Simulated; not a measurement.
# Cs2PtCl6, a composed functional: a self-consistent calculation at fixed positions

Program: an electronic-structure code (development build), plane waves with its own PAW datasets. The cell matches entry 1010402 of the Crystallography Open Database, at 1.015 times its volume per atom.

## Input

Lengths are in Å, energies in eV and positions fractional. Keys for the starting density, mixing and convergence are left out.

```yaml
crystal:
  lattice:
    - [0.0, 5.118443, 5.118443]
    - [5.118443, 0.0, 5.118443]
    - [5.118443, 5.118443, 0.0]
  atoms:
    - { symbol: Cs, position: [0.25, 0.25, 0.25] }
    - { symbol: Cs, position: [0.75, 0.75, 0.75] }
    - { symbol: Pt, position: [0.0, 0.0, 0.0] }
    - { symbol: Cl, position: [0.76, 0.24, 0.24] }
    - { symbol: Cl, position: [0.24, 0.76, 0.24] }
    - { symbol: Cl, position: [0.24, 0.76, 0.76] }
    - { symbol: Cl, position: [0.76, 0.24, 0.76] }
    - { symbol: Cl, position: [0.24, 0.24, 0.76] }
    - { symbol: Cl, position: [0.76, 0.76, 0.24] }
kpoints:
  mp_grid: { grid: [2, 2, 2], shift: [0, 0, 0] }
magnetization:
  spin_polarized: false
scf:
  occupations: { method: fermi_dirac, width: 0.0183 }
hamiltonian:
  pseudopotentials: { kind: paw }
  xc:
    exchange: pbe
    correlation: pbe
    exx: { coeff: 0.239, omega: 0.159 }
basis:
  ecutwfc: 420
```

## Result

The hybrid ran on the mesh above. Its free energy and density were then corrected to a 3×3×3 mesh, by adding the change that a PBE run showed between the two meshes.

- Free energy: -30368.1287 eV per cell, -3374.2365 eV per atom (its zero depends on the PAW datasets)
- Valence electrons: 78
- k-points at the start of the run: 3
- Spin: not polarised

Electrons near each atom are the smooth valence density's integral over a sphere (radii in Å: Cs 1.40, Pt 1.40, Cl 1.28). The spheres may overlap, only waves up to 11 Å⁻¹ are summed, and the values aren't ionic charges.

| Atom | Electrons |
|---|---|
| Cs 1 | 6.69 |
| Cs 2 | 6.69 |
| Pt 3 | 16.71 |
| Cl 4 | 6.17 |
| Cl 5 | 6.17 |
| Cl 6 | 6.17 |
| Cl 7 | 6.17 |
| Cl 8 | 6.17 |
| Cl 9 | 6.17 |

Long-wave Fourier components of the smooth valence density, as its integral over the cell times exp(-iG·r), in electrons:

| h k l | d, Å | Re | Im |
|---|---|---|---|
| 0 0 1 | 5.910 | 17.7 | 0.00 |
| 0 1 0 | 5.910 | 17.7 | 0.00 |
| 1 0 0 | 5.910 | 17.7 | 0.00 |
| 1 1 1 | 5.910 | 17.7 | 0.00 |
| 0 1 1 | 5.118 | 14.0 | 0.00 |
| 1 0 1 | 5.118 | 14.0 | 0.00 |
| 1 1 0 | 5.118 | 14.0 | 0.00 |
| 0 1 -1 | 3.619 | 11.8 | 0.00 |
| 1 0 -1 | 3.619 | 11.8 | 0.00 |
| 1 1 2 | 3.619 | 11.8 | 0.00 |
| 1 2 1 | 3.619 | 11.8 | 0.00 |
| 1 -1 0 | 3.619 | 11.8 | 0.00 |
| 2 1 1 | 3.619 | 11.8 | 0.00 |
| 0 1 2 | 3.087 | 10.5 | 0.00 |

This state isn't known to be the ground state.
